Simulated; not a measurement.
# As4Ag2Sr2, a composed functional: a self-consistent calculation at fixed positions

Program: an electronic-structure code (development build), plane waves with its own PAW datasets. The cell is a known structure type with other elements put in, at an estimated volume. It was generated, and needn't be a real material.

## Input

Lengths are in Å, energies in eV and positions fractional. Keys for the starting density, mixing and convergence are left out.

```yaml
crystal:
  lattice:
    - [4.222446, 0.0, 0.0]
    - [2.111223, -9.645311, 0.0]
    - [0.0, 0.0, -4.59126]
  atoms:
    - { symbol: As, position: [0.942, 0.116, 0.75] }
    - { symbol: As, position: [0.058, 0.884, 0.25] }
    - { symbol: As, position: [0.181, 0.638, 0.75] }
    - { symbol: As, position: [0.819, 0.362, 0.25] }
    - { symbol: Ag, position: [0.062, 0.876, 0.75] }
    - { symbol: Ag, position: [0.938, 0.124, 0.25] }
    - { symbol: Sr, position: [0.32, 0.36, 0.75] }
    - { symbol: Sr, position: [0.68, 0.64, 0.25] }
kpoints:
  mp_grid: { grid: [3, 1, 3], shift: [0, 0, 0] }
magnetization:
  spin_polarized: false
scf:
  occupations: { method: fermi_dirac }
hamiltonian:
  pseudopotentials: { kind: paw }
  xc:
    exchange: pbe
    correlation: pbe
    exx: { coeff: 0.338, omega: 0.161 }
basis:
  ecutwfc: 420
```

## Result

The hybrid ran on the mesh above. Its free energy and density were then corrected to a 5×2×4 mesh, by adding the change that a PBE run showed between the two meshes.

- Free energy: -41714.2888 eV per cell, -5214.2861 eV per atom (its zero depends on the PAW datasets)
- Valence electrons: 118
- k-points at the start of the run: 4
- Spin: not polarised

Electrons near each atom are the smooth valence density's integral over a sphere (radii in Å: As 1.40, Ag 1.40, Sr 1.40). The spheres may overlap, only waves up to 11 Å⁻¹ are summed, and the values aren't ionic charges.

| Atom | Electrons |
|---|---|
| As 1 | 14.44 |
| As 2 | 14.44 |
| As 3 | 14.27 |
| As 4 | 14.27 |
| Ag 5 | 18.72 |
| Ag 6 | 18.72 |
| Sr 7 | 8.16 |
| Sr 8 | 8.16 |

Long-wave Fourier components of the smooth valence density, as its integral over the cell times exp(-iG·r), in electrons:

| h k l | d, Å | Re | Im |
|---|---|---|---|
| 0 1 0 | 9.645 | 17.0 | 0.00 |
| 0 2 0 | 4.823 | -3.39 | 0.00 |
| 0 1 1 | 4.146 | -13.9 | 0.00 |
| 0 1 -1 | 4.146 | 13.9 | 0.00 |
| 1 0 0 | 4.125 | 54.7 | 0.00 |
| 1 1 0 | 4.125 | 54.7 | 0.00 |
| 1 2 0 | 3.530 | 10.3 | 0.00 |
| 1 -1 0 | 3.530 | 10.2 | 0.00 |
| 0 2 1 | 3.325 | 5.47 | 0.00 |
| 0 2 -1 | 3.325 | -5.47 | 0.00 |
| 0 3 0 | 3.215 | -3.56 | 0.00 |
| 1 0 1 | 3.068 | 29.6 | 0.00 |
| 1 0 -1 | 3.068 | -29.6 | 0.00 |
| 1 1 1 | 3.068 | -29.6 | 0.00 |

This state isn't known to be the ground state.
